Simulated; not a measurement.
# Cd2I4, PBE: a self-consistent calculation at fixed positions

Program: an electronic-structure code (development build), plane waves with its own PAW datasets. The cell is strained, with displaced atoms. It was generated, and needn't be a real material.

## Input

Lengths are in Å, energies in eV and positions fractional. Keys for the starting density, mixing and convergence are left out.

```yaml
crystal:
  lattice:
    - [4.378742, -0.072049, -0.007986]
    - [-2.251767, 3.869548, -0.000608]
    - [-0.025748, -0.017129, 13.621733]
  atoms:
    - { symbol: Cd, position: [0.36916, 0.82577, 0.005273] }
    - { symbol: Cd, position: [0.717046, 0.329304, 0.529903] }
    - { symbol: I, position: [0.363947, 0.595497, 0.393924] }
    - { symbol: I, position: [0.589171, 0.33867, 0.86008] }
    - { symbol: I, position: [0.043077, 0.05336, 0.625391] }
    - { symbol: I, position: [0.031764, 0.085182, 0.131852] }
kpoints:
  mp_grid: { grid: [5, 5, 2], shift: [0.5, 0.5, 0.0] }
magnetization:
  spin_polarized: false
scf:
  occupations: { method: fermi_dirac }
  lower_state_search: "off"
hamiltonian:
  pseudopotentials: { kind: paw }
  xc: pbe
basis:
  ecutwfc: 420
```

## Result

- Free energy: -46563.3638 eV per cell, -7760.5606 eV per atom (its zero depends on the PAW datasets)
- Energy extrapolated to zero smearing: -46563.3638 eV per cell
- Valence electrons: 108
- k-points at the start of the run: 26
- Spin: not polarised

Electrons near each atom are the smooth valence density's integral over a sphere (radii in Å: Cd 1.40, I 1.40). The spheres may overlap, only waves up to 11 Å⁻¹ are summed, and the values aren't ionic charges.

| Atom | Electrons |
|---|---|
| Cd 1 | 18.53 |
| Cd 2 | 18.63 |
| I 3 | 15.08 |
| I 4 | 15.07 |
| I 5 | 15.15 |
| I 6 | 15.06 |

Long-wave Fourier components of the smooth valence density, as its integral over the cell times exp(-iG·r), in electrons:

| h k l | d, Å | Re | Im |
|---|---|---|---|
| 0 0 1 | 13.622 | -2.60 | 5.02 |
| 0 0 2 | 6.811 | 34.4 | -8.34 |
| 0 0 3 | 4.540 | -4.75 | 2.67 |
| 1 -1 0 | 3.856 | -1.52 | -1.09 |
| 0 1 0 | 3.832 | 5.16 | -13.5 |
| 1 0 0 | 3.748 | -8.20 | -4.49 |
| 1 -1 -1 | 3.712 | -25.8 | 1.30 |
| 1 -1 1 | 3.708 | 15.6 | -3.51 |
| 0 1 -1 | 3.691 | 3.55 | 13.3 |
| 0 1 1 | 3.686 | 29.8 | 13.4 |
| 1 0 -1 | 3.618 | 5.17 | -10.2 |
| 1 0 1 | 3.610 | -20.4 | -17.3 |
| 0 0 4 | 3.405 | -17.6 | -8.80 |
| 1 -1 -2 | 3.358 | -25.9 | 14.9 |

This state isn't known to be the ground state.
